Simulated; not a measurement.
# Nb5Ni4P4, r2SCAN +U: a self-consistent calculation at fixed positions

Program: an electronic-structure code (development build), plane waves with its own PAW datasets. The cell matches entry 1519037 of the Crystallography Open Database, at 0.964 times its volume per atom.

## Input

Lengths are in Å, energies in eV and positions fractional. Keys for the starting density, mixing and convergence are left out.

```yaml
crystal:
  lattice:
    - [-4.90558372, 4.90558372, 1.74099218]
    - [4.90558372, -4.90558372, 1.74099218]
    - [4.90558372, 4.90558372, -1.74099218]
  atoms:
    - { symbol: Nb, position: [0.5, 0.5, 0.0] }
    - { symbol: Nb, position: [0.1303, 0.1953, 0.3256] }
    - { symbol: Nb, position: [0.1953, 0.8697, 0.065] }
    - { symbol: Nb, position: [0.8697, 0.8047, 0.6744] }
    - { symbol: Nb, position: [0.8047, 0.1303, 0.935] }
    - { symbol: Ni, position: [0.391, 0.0853, 0.4763] }
    - { symbol: Ni, position: [0.0853, 0.609, 0.6943] }
    - { symbol: Ni, position: [0.609, 0.9147, 0.5237] }
    - { symbol: Ni, position: [0.9147, 0.391, 0.3057] }
    - { symbol: P, position: [0.2409, 0.442, 0.6829] }
    - { symbol: P, position: [0.442, 0.7591, 0.2011] }
    - { symbol: P, position: [0.7591, 0.558, 0.3171] }
    - { symbol: P, position: [0.558, 0.2409, 0.7989] }
kpoints:
  mp_grid: { grid: [6, 6, 3], shift: [0.5, 0.5, 0.5] }
magnetization:
  spin_polarized: false
scf:
  occupations: { method: fermi_dirac }
  lower_state_search: "off"
hamiltonian:
  pseudopotentials: { kind: paw }
  xc: r2scan
  hubbard:
    projectors: all-electron-ortho-atomic
    sites: [{ species: Ni, l: d, u_eff: 1.97 }]
basis:
  ecutwfc: 500
```

## Result

- Free energy: -49244.2324 eV per cell, -3788.0179 eV per atom (its zero depends on the PAW datasets)
- Energy extrapolated to zero smearing: -49244.1451 eV per cell
- Valence electrons: 157
- k-points at the start of the run: 54
- Spin: not polarised

Electrons near each atom are the smooth valence density's integral over a sphere (radii in Å: Nb 1.40, Ni 1.38, P 1.39). The spheres may overlap, only waves up to 11 Å⁻¹ are summed, and the values aren't ionic charges.

| Atom | Electrons |
|---|---|
| Nb 1 | 11.68 |
| Nb 2 | 11.53 |
| Nb 3 | 11.53 |
| Nb 4 | 11.53 |
| Nb 5 | 11.53 |
| Ni 6 | 18.45 |
| Ni 7 | 18.45 |
| Ni 8 | 18.45 |
| Ni 9 | 18.45 |
| P 10 | 5.49 |
| P 11 | 5.49 |
| P 12 | 5.49 |
| P 13 | 5.49 |

Eigenvalues of the Hubbard occupation matrices (for one spin):

- Ni 6 3d: 0.87 0.88 0.90 0.91 0.93
- Ni 7 3d: 0.87 0.88 0.90 0.91 0.93
- Ni 8 3d: 0.87 0.88 0.90 0.91 0.93
- Ni 9 3d: 0.87 0.88 0.90 0.91 0.93

Long-wave Fourier components of the smooth valence density, as its integral over the cell times exp(-iG·r), in electrons:

| h k l | d, Å | Re | Im |
|---|---|---|---|
| 1 -1 0 | 6.938 | -24.3 | 0.00 |
| 0 0 1 | 6.938 | -24.3 | 0.00 |
| 1 -1 1 | 4.906 | 13.5 | 0.00 |
| 1 -1 -1 | 4.906 | 13.5 | 0.00 |
| 2 -2 0 | 3.469 | 8.27 | 0.00 |
| 0 0 2 | 3.469 | 8.27 | 0.00 |
| 0 1 0 | 3.281 | 6.49 | 0.00 |
| 0 1 -1 | 3.281 | 6.49 | 0.00 |
| 1 0 0 | 3.281 | 6.49 | 0.00 |
| 1 0 -1 | 3.281 | 6.49 | 0.00 |
| 2 -2 -1 | 3.103 | 3.75 | 0.00 |
| 1 -1 2 | 3.103 | 3.75 | 0.00 |
| 1 -1 -2 | 3.103 | 11.5 | 0.00 |
| 2 -2 1 | 3.103 | 11.5 | 0.00 |

This state isn't known to be the ground state.
